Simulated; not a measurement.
# Ge4Rh4Dy4, a composed functional: a self-consistent calculation at fixed positions

Program: an electronic-structure code (development build), plane waves with its own PAW datasets. The cell is a known structure type with other elements put in, at an estimated volume. It was generated, and needn't be a real material.

## Input

Lengths are in Å, energies in eV and positions fractional. Keys for the starting density, mixing and convergence are left out.

```yaml
crystal:
  lattice:
    - [6.79674706, 0.0, 0.0]
    - [0.0, 4.25402131, 0.0]
    - [0.0, 0.0, 7.56057448]
  atoms:
    - { symbol: Ge, position: [0.788, 0.25, 0.607] }
    - { symbol: Ge, position: [0.712, 0.75, 0.107] }
    - { symbol: Ge, position: [0.288, 0.25, 0.893] }
    - { symbol: Ge, position: [0.212, 0.75, 0.393] }
    - { symbol: Rh, position: [0.155, 0.25, 0.561] }
    - { symbol: Rh, position: [0.345, 0.75, 0.061] }
    - { symbol: Rh, position: [0.655, 0.25, 0.939] }
    - { symbol: Rh, position: [0.845, 0.75, 0.439] }
    - { symbol: Dy, position: [0.506, 0.25, 0.301] }
    - { symbol: Dy, position: [0.994, 0.75, 0.801] }
    - { symbol: Dy, position: [0.006, 0.25, 0.199] }
    - { symbol: Dy, position: [0.494, 0.75, 0.699] }
kpoints:
  mp_grid: { grid: [3, 4, 3], shift: [0.5, 0.0, 0.5] }
magnetization:
  spin_polarized: false
scf:
  occupations: { method: fermi_dirac, width: 0.0155 }
  lower_state_search: "off"
hamiltonian:
  pseudopotentials: { kind: paw }
  xc: { exchange: { slater: 0.48, pbe: 0.52 }, correlation: lyp }
basis:
  ecutwfc: 420
```

## Result

- Free energy: -84046.1918 eV per cell, -7003.8493 eV per atom (its zero depends on the PAW datasets)
- Energy extrapolated to zero smearing: -84046.1011 eV per cell
- Valence electrons: 204
- k-points at the start of the run: 12
- Spin: not polarised

Electrons near each atom are the smooth valence density's integral over a sphere (radii in Å: Ge 1.40, Rh 1.40, Dy 1.40). The spheres may overlap, only waves up to 11 Å⁻¹ are summed, and the values aren't ionic charges.

| Atom | Electrons |
|---|---|
| Ge 1 | 13.26 |
| Ge 2 | 13.26 |
| Ge 3 | 13.26 |
| Ge 4 | 13.26 |
| Rh 5 | 16.43 |
| Rh 6 | 16.43 |
| Rh 7 | 16.43 |
| Rh 8 | 16.43 |
| Dy 9 | 18.00 |
| Dy 10 | 18.00 |
| Dy 11 | 18.00 |
| Dy 12 | 18.00 |

Long-wave Fourier components of the smooth valence density, as its integral over the cell times exp(-iG·r), in electrons:

| h k l | d, Å | Re | Im |
|---|---|---|---|
| 1 0 1 | 5.055 | -17.9 | 0.00 |
| 1 0 -1 | 5.055 | -17.9 | 0.00 |
| 0 0 2 | 3.780 | -0.80 | 0.00 |
| 0 1 1 | 3.707 | -9.32 | 0.00 |
| 0 1 -1 | 3.707 | 9.32 | 0.00 |
| 2 0 0 | 3.398 | 0.60 | 0.00 |
| 1 0 2 | 3.304 | 11.0 | 0.00 |
| 1 0 -2 | 3.304 | -11.0 | 0.00 |
| 1 1 1 | 3.255 | 3.71 | 0.00 |
| 1 1 -1 | 3.255 | 3.71 | 0.00 |
| 1 -1 1 | 3.255 | -3.71 | 0.00 |
| 1 -1 -1 | 3.255 | -3.71 | 0.00 |
| 2 0 1 | 3.100 | 0.26 | 0.00 |
| 2 0 -1 | 3.100 | -0.26 | 0.00 |

This state isn't known to be the ground state.
